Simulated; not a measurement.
# OC2AsH4, HSE06: a self-consistent calculation at fixed positions

Program: an electronic-structure code (development build), plane waves with its own PAW datasets. The system is an isolated atom, molecule or cluster in a periodic box.

## Input

Lengths are in Å, energies in eV and positions fractional. Keys for the starting density, mixing and convergence are left out.

```yaml
crystal:
  lattice:
    - [10.954473, 0.0, 0.0]
    - [0.0, 12.180158, 0.0]
    - [0.0, 0.0, 12.563944]
  atoms:
    - { symbol: O, position: [0.503071046, 0.490680052, 0.656730211], spin: 0.0 }
    - { symbol: C, position: [0.446928095, 0.562907123, 0.579529304], spin: 0.0 }
    - { symbol: As, position: [0.451478333, 0.53338783, 0.450631614], spin: 0.0 }
    - { symbol: C, position: [0.529423273, 0.396424917, 0.399468075], spin: 1.0 }
    - { symbol: H, position: [0.587504818, 0.508714092, 0.654562989], spin: 0.0 }
    - { symbol: H, position: [0.403331212, 0.636977844, 0.614395799], spin: 0.0 }
    - { symbol: H, position: [0.596668788, 0.416034679, 0.343269789], spin: 0.0 }
    - { symbol: H, position: [0.572199795, 0.363022156, 0.467791688], spin: 0.0 }
kpoints:
  mp_grid: { grid: [1, 1, 1], shift: [0, 0, 0] }
magnetization:
  spin_polarized: true
scf:
  occupations: { method: gaussian, width: 0.103 }
hamiltonian:
  pseudopotentials: { kind: paw }
  xc: hse06
basis:
  ecutwfc: 420
```

## Result

- Free energy: -5984.6084 eV per cell, -748.0760 eV per atom (its zero depends on the PAW datasets)
- Valence electrons: 33
- k-points at the start of the run: 1
- Spin: collinear
- Total spin moment of the cell: about 1.0 μB

Electrons near each atom are the smooth valence density's integral over a sphere (radii in Å: O 0.95, C 1.06, As 1.40, H 0.66). The spheres may overlap, only waves up to 11 Å⁻¹ are summed, and the values aren't ionic charges. The spin moments are the program's own, from other spheres that don't overlap.

| Atom | Electrons | Spin moment, μB |
|---|---|---|
| O 1 | 5.96 | 0.00 |
| C 2 | 4.50 | 0.06 |
| As 3 | 14.73 | -0.02 |
| C 4 | 4.10 | 0.15 |
| H 5 | 1.10 | 0.00 |
| H 6 | 0.84 | 0.00 |
| H 7 | 0.92 | 0.00 |
| H 8 | 0.91 | 0.00 |

Long-wave Fourier components of the smooth valence density, as its integral over the cell times exp(-iG·r), in electrons:

| h k l | d, Å | Re | Im |
|---|---|---|---|
| 0 0 1 | 12.564 | -26.4 | 0.39 |
| 0 1 0 | 12.180 | -29.8 | 1.36 |
| 1 0 0 | 10.954 | -30.4 | -4.04 |
| 0 1 1 | 8.745 | 22.1 | -2.48 |
| 0 1 -1 | 8.745 | 25.6 | -0.82 |
| 1 0 1 | 8.257 | 24.3 | 3.44 |
| 1 0 -1 | 8.257 | 24.2 | 4.55 |
| 1 1 0 | 8.145 | 30.2 | 2.75 |
| 1 -1 0 | 8.145 | 24.8 | 5.07 |
| 1 1 1 | 6.834 | -22.4 | -1.82 |
| 1 1 -1 | 6.834 | -25.9 | -3.02 |
| 1 -1 1 | 6.834 | -21.0 | -3.99 |
| 1 -1 -1 | 6.834 | -18.4 | -6.64 |
| 0 0 2 | 6.282 | 12.0 | 2.77 |

This state isn't known to be the ground state.
